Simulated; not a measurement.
# Co2Ce2Ga2, PBE: a self-consistent calculation at fixed positions

Program: an electronic-structure code (development build), plane waves with its own PAW datasets. The cell is a known structure type with other elements put in, at an estimated volume. It was generated, and needn't be a real material.

## Input

Lengths are in Å, energies in eV and positions fractional. Keys for the starting density, mixing and convergence are left out.

```yaml
crystal:
  lattice:
    - [2.164896, 3.749705, 0.0]
    - [-2.164896, 3.749705, 0.0]
    - [0.0, 0.0, 7.430462]
  atoms:
    - { symbol: Co, position: [0.3333, 0.3334, 0.25] }
    - { symbol: Co, position: [0.6666, 0.6667, 0.75] }
    - { symbol: Ce, position: [0.0, 0.0, 0.0] }
    - { symbol: Ce, position: [0.0, 0.0, 0.5] }
    - { symbol: Ga, position: [0.3333, 0.3334, 0.75] }
    - { symbol: Ga, position: [0.6666, 0.6667, 0.25] }
kpoints:
  mp_grid: { grid: [5, 5, 3], shift: [0.0, 0.0, 0.5] }
magnetization:
  spin_polarized: false
scf:
  occupations: { method: gaussian, width: 0.1425 }
  lower_state_search: "off"
hamiltonian:
  pseudopotentials: { kind: paw }
  xc: pbe
basis:
  ecutwfc: 420
```

## Result

- Free energy: -30971.7935 eV per cell, -5161.9656 eV per atom (its zero depends on the PAW datasets)
- Energy extrapolated to zero smearing: -30971.7316 eV per cell
- Valence electrons: 84
- k-points at the start of the run: 18
- Spin: not polarised

Electrons near each atom are the smooth valence density's integral over a sphere (radii in Å: Co 1.39, Ce 1.40, Ga 1.40). The spheres may overlap, only waves up to 11 Å⁻¹ are summed, and the values aren't ionic charges.

| Atom | Electrons |
|---|---|
| Co 1 | 16.61 |
| Co 2 | 16.61 |
| Ce 3 | 9.39 |
| Ce 4 | 9.39 |
| Ga 5 | 12.23 |
| Ga 6 | 12.23 |

Long-wave Fourier components of the smooth valence density, as the integral over the cell of the density times exp(-iG·r), in electrons:

| h k l | d, Å | Re | Im |
|---|---|---|---|
| 1 0 0 | 3.750 | -11.5 | -0.01 |
| 0 1 0 | 3.750 | -11.5 | 0.01 |
| 1 1 0 | 3.750 | -11.5 | 0.00 |
| 0 0 2 | 3.715 | -35.7 | 0.00 |
| 1 0 1 | 3.348 | -6.38 | 0.00 |
| 1 0 -1 | 3.348 | 6.38 | 0.00 |
| 0 1 1 | 3.348 | -6.38 | 0.00 |
| 0 1 -1 | 3.348 | 6.38 | 0.00 |
| 1 1 1 | 3.348 | 6.38 | 0.00 |
| 1 1 -1 | 3.348 | -6.38 | 0.00 |
| 1 0 2 | 2.639 | 27.2 | 0.01 |
| 1 0 -2 | 2.639 | 27.2 | 0.01 |
| 0 1 2 | 2.639 | 27.2 | -0.01 |
| 0 1 -2 | 2.639 | 27.2 | -0.01 |

This state isn't known to be the ground state. Spin polarisation was switched off, and a magnetic state may lie much lower.
